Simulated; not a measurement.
# Cu2Se7Cs2Co4, r2SCAN: a self-consistent calculation at fixed positions

Program: an electronic-structure code (development build), plane waves with its own PAW datasets. The cell is a crystal's, with a point defect. It was generated, and needn't be a real material.

## Input

Lengths are in Å, energies in eV and positions fractional. Keys for the starting density, mixing and convergence are left out.

```yaml
crystal:
  lattice:
    - [4.0123, -0.024815, 0.040618]
    - [2.049184, -6.871471, 0.173456]
    - [-0.139365, 0.302997, -13.855715]
  atoms:
    - { symbol: Cu, position: [0.784133, 0.33895, 0.74753] }
    - { symbol: Cu, position: [0.157935, 0.688688, 0.225832] }
    - { symbol: Se, position: [0.246303, 0.480615, 0.391746] }
    - { symbol: Se, position: [0.694931, 0.570525, 0.874151] }
    - { symbol: Se, position: [0.650326, 0.525403, 0.607737] }
    - { symbol: Se, position: [0.386169, 0.179923, 0.767429] }
    - { symbol: Se, position: [0.633729, 0.81048, 0.247386] }
    - { symbol: Cs, position: [0.099135, 0.81901, 0.745972] }
    - { symbol: Cs, position: [0.894938, 0.209381, 0.241904] }
    - { symbol: Co, position: [0.379581, 0.27185, 0.943592] }
    - { symbol: Co, position: [0.626038, 0.661423, 0.448619] }
    - { symbol: Co, position: [0.624555, 0.733773, 0.062379] }
    - { symbol: Co, position: [0.429273, 0.254575, 0.529518] }
    - { symbol: Se, position: [0.967468, 0.977368, 0.015729] }
    - { symbol: Se, position: [0.046834, 0.005863, 0.501233] }
kpoints:
  mp_grid: { grid: [5, 3, 2], shift: [0.5, 0.5, 0.5] }
magnetization:
  spin_polarized: false
scf:
  occupations: { method: methfessel_paxton, width: 0.0288 }
  lower_state_search: "off"
hamiltonian:
  pseudopotentials: { kind: paw }
  xc: r2scan
basis:
  ecutwfc: 500
```

## Result

- Free energy: -83503.3919 eV per cell, -5566.8928 eV per atom (its zero depends on the PAW datasets)
- Energy extrapolated to zero smearing: -83503.3915 eV per cell
- Valence electrons: 236
- k-points at the start of the run: 15
- Spin: not polarised

Electrons near each atom are the smooth valence density's integral over a sphere (radii in Å: Cu 1.40, Se 1.40, Cs 1.40, Co 1.39). The spheres may overlap, only waves up to 11 Å⁻¹ are summed, and the values aren't ionic charges.

| Atom | Electrons |
|---|---|
| Cu 1 | 18.83 |
| Cu 2 | 18.84 |
| Se 3 | 15.04 |
| Se 4 | 14.93 |
| Se 5 | 15.03 |
| Se 6 | 15.17 |
| Se 7 | 15.41 |
| Cs 8 | 6.78 |
| Cs 9 | 6.70 |
| Co 10 | 15.86 |
| Co 11 | 16.22 |
| Co 12 | 15.99 |
| Co 13 | 16.08 |
| Se 14 | 14.83 |
| Se 15 | 14.84 |

Long-wave Fourier components of the smooth valence density, as its integral over the cell times exp(-iG·r), in electrons:

| h k l | d, Å | Re | Im |
|---|---|---|---|
| 0 0 1 | 13.844 | -9.89 | 7.06 |
| 0 0 2 | 6.922 | 7.91 | 10.4 |
| 0 1 0 | 6.854 | -25.3 | 7.54 |
| 0 1 -1 | 6.253 | -39.1 | 19.3 |
| 0 1 1 | 6.037 | 74.1 | 1.18 |
| 0 1 -2 | 4.981 | 0.00 | 13.2 |
| 0 1 2 | 4.766 | 24.9 | -21.0 |
| 0 0 3 | 4.614 | -18.3 | -0.30 |
| 0 1 -3 | 3.908 | 4.92 | 3.20 |
| 1 1 0 | 3.862 | 5.47 | -9.17 |
| 1 0 0 | 3.838 | -27.7 | 16.0 |
| 0 1 3 | 3.752 | -5.81 | -4.63 |
| 1 1 -1 | 3.751 | -30.2 | -4.29 |
| 1 0 -1 | 3.705 | 22.7 | 23.7 |

This state isn't known to be the ground state.
